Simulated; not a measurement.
# Si2Ru2La, r2SCAN: a self-consistent calculation at fixed positions

Program: an electronic-structure code (development build), plane waves with its own PAW datasets. The cell is a known structure type with other elements put in, at an estimated volume. It was generated, and needn't be a real material.

## Input

Lengths are in Å, energies in eV and positions fractional. Keys for the starting density, mixing and convergence are left out.

```yaml
crystal:
  lattice:
    - [0.0, 4.237862, 0.0]
    - [4.237862, 0.0, 0.0]
    - [2.118931, 2.118931, -4.890116]
  atoms:
    - { symbol: Si, position: [0.371, 0.371, 0.258] }
    - { symbol: Si, position: [0.629, 0.629, 0.742] }
    - { symbol: Ru, position: [0.75, 0.25, 0.5] }
    - { symbol: Ru, position: [0.25, 0.75, 0.5] }
    - { symbol: La, position: [0.0, 0.0, 0.0] }
kpoints:
  mp_grid: { grid: [5, 5, 4], shift: [0.5, 0.5, 0.5] }
magnetization:
  spin_polarized: false
scf:
  occupations: { method: cold, width: 0.0323 }
  lower_state_search: "off"
hamiltonian:
  pseudopotentials: { kind: paw }
  xc: r2scan
basis:
  ecutwfc: 500
```

## Result

- Free energy: -19328.7691 eV per cell, -3865.7538 eV per atom (its zero depends on the PAW datasets)
- Energy extrapolated to zero smearing: -19328.7692 eV per cell
- Valence electrons: 51
- k-points at the start of the run: 30
- Spin: not polarised

Electrons near each atom are the smooth valence density's integral over a sphere (radii in Å: Si 1.40, Ru 1.40, La 1.40). The spheres may overlap, only waves up to 11 Å⁻¹ are summed, and the values aren't ionic charges.

| Atom | Electrons |
|---|---|
| Si 1 | 3.85 |
| Si 2 | 3.85 |
| Ru 3 | 15.39 |
| Ru 4 | 15.39 |
| La 5 | 8.23 |

Long-wave Fourier components of the smooth valence density, as its integral over the cell times exp(-iG·r), in electrons:

| h k l | d, Å | Re | Im |
|---|---|---|---|
| 0 0 1 | 4.890 | -19.4 | 0.00 |
| 0 1 0 | 3.889 | 3.17 | 0.00 |
| 0 1 1 | 3.889 | 3.17 | 0.00 |
| 1 0 0 | 3.889 | 3.17 | 0.00 |
| 1 0 1 | 3.889 | 3.17 | 0.00 |
| 1 1 1 | 2.997 | -13.2 | 0.00 |
| 1 -1 0 | 2.997 | -13.2 | 0.00 |
| 0 1 2 | 2.584 | 3.93 | 0.00 |
| 0 1 -1 | 2.584 | 3.94 | 0.00 |
| 1 0 2 | 2.584 | 3.93 | 0.00 |
| 1 0 -1 | 2.584 | 3.94 | 0.00 |
| 1 1 0 | 2.555 | 19.1 | 0.00 |
| 1 1 2 | 2.555 | 19.2 | 0.00 |
| 1 -1 1 | 2.555 | 19.1 | 0.00 |

This state isn't known to be the ground state.
